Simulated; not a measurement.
# Y2As2Ag2, r2SCAN: a self-consistent calculation at fixed positions

Program: an electronic-structure code (development build), plane waves with its own PAW datasets. The cell is a known structure type with other elements put in, at an estimated volume. It was generated, and needn't be a real material.

## Input

Lengths are in Å, energies in eV and positions fractional. Keys for the starting density, mixing and convergence are left out.

```yaml
crystal:
  lattice:
    - [2.216791, 3.839594, 0.0]
    - [-2.216791, 3.839594, 0.0]
    - [0.0, 0.0, 7.959046]
  atoms:
    - { symbol: "Y", position: [0.0, 0.0, 0.0] }
    - { symbol: "Y", position: [0.0, 0.0, 0.5] }
    - { symbol: As, position: [0.3333, 0.3334, 0.25] }
    - { symbol: As, position: [0.6666, 0.6667, 0.75] }
    - { symbol: Ag, position: [0.3333, 0.3334, 0.75] }
    - { symbol: Ag, position: [0.6666, 0.6667, 0.25] }
kpoints:
  mp_grid: { grid: [5, 5, 3], shift: [0.0, 0.0, 0.0] }
magnetization:
  spin_polarized: false
scf:
  occupations: { method: fermi_dirac }
  lower_state_search: "off"
hamiltonian:
  pseudopotentials: { kind: paw }
  xc: r2scan
basis:
  ecutwfc: 500
```

## Result

- Free energy: -32661.0287 eV per cell, -5443.5048 eV per atom (its zero depends on the PAW datasets)
- Energy extrapolated to zero smearing: -32660.9698 eV per cell
- Valence electrons: 90
- k-points at the start of the run: 18
- Spin: not polarised

Electrons near each atom are the smooth valence density's integral over a sphere (radii in Å: Y 1.40, As 1.40, Ag 1.40). The spheres may overlap, only waves up to 11 Å⁻¹ are summed, and the values aren't ionic charges.

| Atom | Electrons |
|---|---|
| Y 1 | 8.73 |
| Y 2 | 8.73 |
| As 3 | 14.20 |
| As 4 | 14.20 |
| Ag 5 | 18.27 |
| Ag 6 | 18.27 |

Long-wave Fourier components of the smooth valence density, as its integral over the cell times exp(-iG·r), in electrons:

| h k l | d, Å | Re | Im |
|---|---|---|---|
| 0 0 2 | 3.979 | -39.7 | 0.00 |
| 0 1 0 | 3.840 | -13.1 | 0.01 |
| 1 0 0 | 3.840 | -13.1 | -0.01 |
| 1 1 0 | 3.840 | -13.1 | 0.00 |
| 0 1 1 | 3.458 | 4.95 | 0.00 |
| 0 1 -1 | 3.458 | -4.95 | 0.00 |
| 1 0 1 | 3.458 | 4.95 | 0.00 |
| 1 0 -1 | 3.458 | -4.95 | 0.00 |
| 1 1 1 | 3.458 | -4.95 | 0.00 |
| 1 1 -1 | 3.458 | 4.95 | 0.00 |
| 0 1 2 | 2.763 | 30.7 | -0.01 |
| 0 1 -2 | 2.763 | 30.7 | -0.01 |
| 1 0 2 | 2.763 | 30.7 | 0.01 |
| 1 0 -2 | 2.763 | 30.7 | 0.01 |

This state isn't known to be the ground state.
